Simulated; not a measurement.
# PLiS4Zn, a composed functional: a self-consistent calculation at fixed positions

Program: an electronic-structure code (development build), plane waves with its own PAW datasets. The cell is disordered. It was generated, and needn't be a real material.

## Input

Lengths are in Å, energies in eV and positions fractional. Keys for the starting density, mixing and convergence are left out.

```yaml
crystal:
  lattice:
    - [6.124738, 0.916657, -0.366817]
    - [1.032188, 4.379625, 1.25226]
    - [1.07967, -1.199586, 5.538743]
  atoms:
    - { symbol: P, position: [0.942645, 0.694284, 0.996198] }
    - { symbol: Li, position: [0.595338, 0.29661, 0.061513] }
    - { symbol: S, position: [0.328343, 0.447811, 0.586058] }
    - { symbol: S, position: [0.605371, 0.749594, 0.346447] }
    - { symbol: S, position: [0.005737, 0.053503, 0.611585] }
    - { symbol: S, position: [0.52988, 0.865139, 0.787388] }
    - { symbol: Zn, position: [0.177949, 0.073986, 0.140192] }
kpoints:
  mp_grid: { grid: [3, 4, 3], shift: [0.0, 0.5, 0.5] }
magnetization:
  spin_polarized: false
scf:
  occupations: { method: gaussian, width: 0.0753 }
  lower_state_search: "off"
hamiltonian:
  pseudopotentials: { kind: paw }
  xc: { exchange: { slater: 0.87, rpw86: 0.13 }, correlation: lyp }
basis:
  ecutwfc: 420
```

## Result

- Free energy: -7595.0233 eV per cell, -1085.0033 eV per atom (its zero depends on the PAW datasets)
- Energy extrapolated to zero smearing: -7595.0139 eV per cell
- Valence electrons: 44
- k-points at the start of the run: 18
- Spin: not polarised

Electrons near each atom are the smooth valence density's integral over a sphere (radii in Å: P 1.39, Li 1.40, S 1.32, Zn 1.40). The spheres may overlap, only waves up to 11 Å⁻¹ are summed, and the values aren't ionic charges.

| Atom | Electrons |
|---|---|
| P 1 | 3.89 |
| Li 2 | 2.39 |
| S 3 | 4.82 |
| S 4 | 4.94 |
| S 5 | 4.86 |
| S 6 | 4.92 |
| Zn 7 | 10.85 |

Long-wave Fourier components of the smooth valence density, as the integral over the cell of the density times exp(-iG·r), in electrons:

| h k l | d, Å | Re | Im |
|---|---|---|---|
| 1 0 0 | 5.819 | 0.28 | -7.43 |
| 0 0 1 | 5.725 | 3.33 | -2.80 |
| 0 1 0 | 4.378 | 9.82 | 0.65 |
| 1 1 0 | 4.246 | -1.52 | -9.29 |
| 1 0 1 | 4.223 | -0.03 | -3.83 |
| 1 0 -1 | 3.953 | 6.21 | 0.39 |
| 1 1 1 | 3.628 | -10.2 | -2.93 |
| 0 1 1 | 3.612 | 2.41 | -5.31 |
| 0 1 -1 | 3.358 | 6.91 | 1.84 |
| 1 1 -1 | 3.228 | 5.28 | -4.55 |
| 1 -1 0 | 3.044 | 10.8 | -1.77 |
| 2 1 0 | 2.913 | -2.09 | -3.66 |
| 2 0 0 | 2.910 | 0.56 | -8.52 |
| 0 0 2 | 2.863 | -0.32 | -10.1 |

This state isn't known to be the ground state.
